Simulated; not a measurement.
# PbCoO3, a composed functional: a self-consistent calculation at fixed positions

Program: an electronic-structure code (development build), plane waves with its own PAW datasets. The cell is a known structure type with other elements put in, at an estimated volume. It was generated, and needn't be a real material.

## Input

Lengths are in Å, energies in eV and positions fractional. Keys for the starting density, mixing and convergence are left out.

```yaml
crystal:
  lattice:
    - [3.91384518, 0.0, 0.0]
    - [0.0, 3.91384518, 0.0]
    - [0.0, 0.0, 3.91384518]
  atoms:
    - { symbol: Pb, position: [0.0, 0.0, 0.0] }
    - { symbol: Co, position: [0.5, 0.5, 0.5], spin: 3.0 }
    - { symbol: O, position: [0.0, 0.5, 0.5] }
    - { symbol: O, position: [0.5, 0.0, 0.5] }
    - { symbol: O, position: [0.5, 0.5, 0.0] }
kpoints:
  mp_grid: { grid: [5, 5, 5], shift: [0, 0, 0] }
magnetization:
  spin_polarized: true
scf:
  occupations: { method: fermi_dirac }
hamiltonian:
  pseudopotentials: { kind: paw }
  xc: { exchange: pbe, correlation: pbe, exx: { coeff: 0.329 } }
basis:
  ecutwfc: 420
```

## Result

- Free energy: -18728.9670 eV per cell, -3745.7934 eV per atom (its zero depends on the PAW datasets)
- Energy extrapolated to zero smearing: -18728.9662 eV per cell
- Valence electrons: 49
- k-points at the start of the run: 10
- Spin: collinear
- Total spin moment of the cell: about 5.0 μB

Electrons near each atom are the smooth valence density's integral over a sphere (radii in Å: Pb 1.40, Co 1.39, O 0.95). The spheres may overlap, only waves up to 11 Å⁻¹ are summed, and the values aren't ionic charges. The spin moments are the program's own, from other spheres that don't overlap.

| Atom | Electrons | Spin moment, μB |
|---|---|---|
| Pb 1 | 11.70 | 0.03 |
| Co 2 | 17.14 | 3.21 |
| O 3 | 5.57 | 0.79 |
| O 4 | 5.70 | 0.36 |
| O 5 | 5.69 | 0.41 |

Long-wave Fourier components of the smooth valence density, as the integral over the cell of the density times exp(-iG·r), in electrons:

| h k l | d, Å | Re | Im |
|---|---|---|---|
| 0 0 1 | 3.914 | -9.46 | 0.00 |
| 0 1 0 | 3.914 | -9.41 | 0.00 |
| 1 0 0 | 3.914 | -9.75 | 0.00 |
| 0 1 1 | 2.768 | 14.2 | 0.00 |
| 0 1 -1 | 2.768 | 14.2 | 0.00 |
| 1 0 1 | 2.768 | 14.4 | 0.00 |
| 1 0 -1 | 2.768 | 14.4 | 0.00 |
| 1 1 0 | 2.768 | 14.4 | 0.00 |
| 1 -1 0 | 2.768 | 14.4 | 0.00 |
| 1 1 1 | 2.260 | 5.59 | 0.00 |
| 1 1 -1 | 2.260 | 5.33 | 0.00 |
| 1 -1 1 | 2.260 | 5.33 | 0.00 |
| 1 -1 -1 | 2.260 | 5.59 | 0.00 |
| 0 0 2 | 1.957 | 22.3 | 0.00 |

This state isn't known to be the ground state. A hybrid can settle in a wrong state on a partly filled d or f shell, so these values are doubtful.
